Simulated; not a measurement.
# CdPtC6N6, LDA: a self-consistent calculation at fixed positions

Program: an electronic-structure code (development build), plane waves with its own PAW datasets. The cell is strained, with displaced atoms. It was generated, and needn't be a real material.

## Input

Lengths are in Å, energies in eV and positions fractional. Keys for the starting density, mixing and convergence are left out.

```yaml
crystal:
  lattice:
    - [0.01273874, 5.61540085, 5.57330896]
    - [5.52606917, 0.09637895, 5.48966874]
    - [5.40224737, 5.40793883, 0.22020076]
  atoms:
    - { symbol: Cd, position: [0.50079707, 0.49498632, 0.49908184] }
    - { symbol: Pt, position: [0.99467946, 0.00461339, 0.00138215] }
    - { symbol: C, position: [0.18382068, 0.18851452, 0.80704568] }
    - { symbol: C, position: [0.81251861, 0.81305126, 0.18437816] }
    - { symbol: C, position: [0.81473615, 0.19092249, 0.18211342] }
    - { symbol: C, position: [0.18794049, 0.81587656, 0.81269262] }
    - { symbol: C, position: [0.19043559, 0.81671777, 0.18231275] }
    - { symbol: C, position: [0.81578624, 0.18235773, 0.8137951] }
    - { symbol: "N", position: [0.29233602, 0.28104153, 0.72067092] }
    - { symbol: "N", position: [0.71024093, 0.71233605, 0.28739543] }
    - { symbol: "N", position: [0.7137003, 0.2851192, 0.28801243] }
    - { symbol: "N", position: [0.28806081, 0.71619858, 0.71317649] }
    - { symbol: "N", position: [0.28385674, 0.71476766, 0.2894911] }
    - { symbol: "N", position: [0.72290538, 0.27807957, 0.71505011] }
kpoints:
  mp_grid: { grid: [3, 3, 3], shift: [0.0, 0.5, 0.0] }
magnetization:
  spin_polarized: false
scf:
  occupations: { method: fermi_dirac }
  lower_state_search: "off"
hamiltonian:
  pseudopotentials: { kind: paw }
  xc: lda
basis:
  ecutwfc: 420
```

## Result

- Free energy: -24054.8628 eV per cell, -1718.2045 eV per atom (its zero depends on the PAW datasets)
- Energy extrapolated to zero smearing: -24054.8628 eV per cell
- Valence electrons: 92
- k-points at the start of the run: 14
- Spin: not polarised

Electrons near each atom are the smooth valence density's integral over a sphere (radii in Å: Cd 1.40, Pt 1.40, C 1.06, N 1.02). The spheres may overlap, only waves up to 11 Å⁻¹ are summed, and the values aren't ionic charges.

| Atom | Electrons |
|---|---|
| Cd 1 | 18.67 |
| Pt 2 | 17.74 |
| C 3 | 4.88 |
| C 4 | 4.89 |
| C 5 | 4.95 |
| C 6 | 4.93 |
| C 7 | 4.89 |
| C 8 | 5.15 |
| N 9 | 5.43 |
| N 10 | 5.44 |
| N 11 | 5.47 |
| N 12 | 5.47 |
| N 13 | 5.46 |
| N 14 | 5.59 |

Long-wave Fourier components of the smooth valence density, as its integral over the cell times exp(-iG·r), in electrons:

| h k l | d, Å | Re | Im |
|---|---|---|---|
| 1 1 1 | 6.415 | -0.59 | -0.49 |
| 1 0 0 | 6.394 | -0.39 | 0.66 |
| 0 1 0 | 6.265 | 0.12 | -1.14 |
| 0 0 1 | 6.077 | -0.35 | 0.00 |
| 1 0 1 | 5.456 | 50.7 | 0.62 |
| 0 1 1 | 5.456 | 50.8 | 0.43 |
| 1 1 0 | 5.414 | 50.8 | 0.02 |
| 2 1 1 | 3.956 | 20.2 | 0.86 |
| 1 -1 0 | 3.900 | 19.7 | 0.48 |
| 1 2 1 | 3.894 | 19.9 | 0.71 |
| 1 1 2 | 3.817 | 19.7 | 0.71 |
| 1 0 -1 | 3.794 | 19.8 | 0.19 |
| 0 1 -1 | 3.739 | 19.4 | -0.51 |
| 2 0 1 | 3.352 | -2.98 | 0.83 |

This state isn't known to be the ground state.
